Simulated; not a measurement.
# YbNi2Lu3O6, PBE: a self-consistent calculation at fixed positions

Program: an electronic-structure code (development build), plane waves with its own PAW datasets. The cell is a known structure type with other elements put in, then strained and with its atoms displaced. It was generated, and needn't be a real material.

## Input

Lengths are in Å, energies in eV and positions fractional. Keys for the starting density, mixing and convergence are left out.

```yaml
crystal:
  lattice:
    - [2.813162, 4.854995, 0.005872]
    - [2.756865, -4.822459, 0.030964]
    - [1.833608, 0.0245, -5.166938]
  atoms:
    - { symbol: Yb, position: [0.995315, 0.978465, 0.021414] }
    - { symbol: Ni, position: [0.338297, 0.683793, 0.007929] }
    - { symbol: Ni, position: [0.669478, 0.331204, 0.995723] }
    - { symbol: Lu, position: [0.161807, 0.807211, 0.469504] }
    - { symbol: Lu, position: [0.821544, 0.139984, 0.493534] }
    - { symbol: Lu, position: [0.507865, 0.509853, 0.511605] }
    - { symbol: O, position: [0.764942, 0.759165, 0.750264] }
    - { symbol: O, position: [0.268176, 0.253607, 0.227196] }
    - { symbol: O, position: [0.424516, 0.104133, 0.745917] }
    - { symbol: O, position: [0.921872, 0.5857, 0.233774] }
    - { symbol: O, position: [0.630859, 0.929094, 0.185405] }
    - { symbol: O, position: [0.077976, 0.391541, 0.761431] }
kpoints:
  mp_grid: { grid: [4, 4, 4], shift: [0.5, 0.5, 0.5] }
magnetization:
  spin_polarized: false
scf:
  occupations: { method: fermi_dirac }
  lower_state_search: "off"
hamiltonian:
  pseudopotentials: { kind: paw }
  xc: pbe
basis:
  ecutwfc: 420
```

## Result

- Free energy: -73084.5121 eV per cell, -6090.3760 eV per atom (its zero depends on the PAW datasets)
- Energy extrapolated to zero smearing: -73084.3383 eV per cell
- Valence electrons: 171
- k-points at the start of the run: 32
- Spin: not polarised

Electrons near each atom are the smooth valence density's integral over a sphere (radii in Å: Yb 1.40, Ni 1.38, Lu 1.40, O 0.95). The spheres may overlap, only waves up to 11 Å⁻¹ are summed, and the values aren't ionic charges.

| Atom | Electrons |
|---|---|
| Yb 1 | 22.87 |
| Ni 2 | 17.53 |
| Ni 3 | 17.51 |
| Lu 4 | 23.22 |
| Lu 5 | 23.20 |
| Lu 6 | 23.25 |
| O 7 | 5.73 |
| O 8 | 5.68 |
| O 9 | 5.69 |
| O 10 | 5.77 |
| O 11 | 5.78 |
| O 12 | 5.67 |

Long-wave Fourier components of the smooth valence density, as its integral over the cell times exp(-iG·r), in electrons:

| h k l | d, Å | Re | Im |
|---|---|---|---|
| 0 0 1 | 5.179 | -7.38 | -6.04 |
| 1 -1 0 | 4.838 | 4.14 | 0.14 |
| 1 0 0 | 4.640 | 4.14 | 4.51 |
| 0 1 0 | 4.604 | 6.04 | 6.53 |
| 1 0 1 | 4.102 | 0.79 | -6.95 |
| 0 1 1 | 4.063 | 11.4 | -5.88 |
| 1 -1 1 | 3.545 | 0.23 | -1.63 |
| 1 -1 -1 | 3.526 | 3.64 | -4.72 |
| 1 0 -1 | 3.043 | 5.58 | 5.25 |
| 0 1 -1 | 3.038 | 0.72 | 3.81 |
| 2 -1 0 | 2.761 | -9.54 | 2.03 |
| 1 -2 0 | 2.739 | -5.77 | 6.03 |
| 1 1 1 | 2.736 | -6.34 | -9.34 |
| 2 -1 1 | 2.638 | 63.5 | -2.07 |

This state isn't known to be the ground state.
